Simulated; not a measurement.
# NbIr3, r2SCAN with spin-orbit coupling: a self-consistent calculation at fixed positions

Program: an electronic-structure code (development build), plane waves with its own PAW datasets. The cell is a known structure type with other elements put in, then strained and with its atoms displaced. It was generated, and needn't be a real material.

## Input

Lengths are in Å, energies in eV and positions fractional. Keys for the starting density, mixing and convergence are left out.

```yaml
crystal:
  lattice:
    - [3.799531, -0.104359, 0.117829]
    - [-0.104359, 3.707167, -0.010251]
    - [0.117829, -0.010251, 3.817343]
  atoms:
    - { symbol: Nb, position: [0.992334, 0.007943, 0.024394] }
    - { symbol: Ir, position: [0.002397, 0.487795, 0.521797] }
    - { symbol: Ir, position: [0.496296, 0.002966, 0.502929] }
    - { symbol: Ir, position: [0.504945, 0.519261, 0.019023] }
kpoints:
  mp_grid: { grid: [5, 5, 5], shift: [0.5, 0.0, 0.0] }
magnetization:
  noncollinear: true
  spin_orbit: true
scf:
  occupations: { method: fermi_dirac }
hamiltonian:
  pseudopotentials: { kind: paw_fr }
  xc: r2scan
basis:
  ecutwfc: 500
```

## Result

- Free energy: -40331.4657 eV per cell, -10082.8664 eV per atom (its zero depends on the PAW datasets)
- Energy extrapolated to zero smearing: -40331.4428 eV per cell
- Valence electrons: 64
- k-points at the start of the run: 63
- Spin: spinor wavefunctions, with every site's spin moment under 0.01 μB

Electrons near each atom are the smooth valence density's integral over a sphere (radii in Å: Nb 1.40, Ir 1.40). The spheres may overlap, only waves up to 11 Å⁻¹ are summed, and the values aren't ionic charges.

| Atom | Electrons |
|---|---|
| Nb 1 | 11.95 |
| Ir 2 | 16.60 |
| Ir 3 | 16.61 |
| Ir 4 | 16.60 |

Long-wave Fourier components of the smooth valence density, as the integral over the cell of the density times exp(-iG·r), in electrons:

| h k l | d, Å | Re | Im |
|---|---|---|---|
| 0 0 1 | 3.812 | -3.66 | -0.88 |
| 1 0 0 | 3.790 | -3.58 | 0.33 |
| 0 1 0 | 3.703 | -3.43 | -0.12 |
| 1 0 1 | 2.774 | -2.84 | 2.18 |
| 1 -1 0 | 2.725 | -2.99 | 1.87 |
| 0 1 -1 | 2.660 | -3.15 | 2.51 |
| 0 1 1 | 2.652 | -2.79 | 0.70 |
| 1 0 -1 | 2.608 | -2.89 | -0.29 |
| 1 1 0 | 2.578 | -2.91 | -1.86 |
| 1 -1 1 | 2.267 | 25.4 | -1.89 |
| 1 1 1 | 2.176 | 23.6 | -3.01 |
| 1 -1 -1 | 2.170 | 23.5 | 3.10 |
| 1 1 -1 | 2.097 | 22.3 | 1.75 |
| 0 0 2 | 1.906 | 18.3 | -3.81 |

This state isn't known to be the ground state.
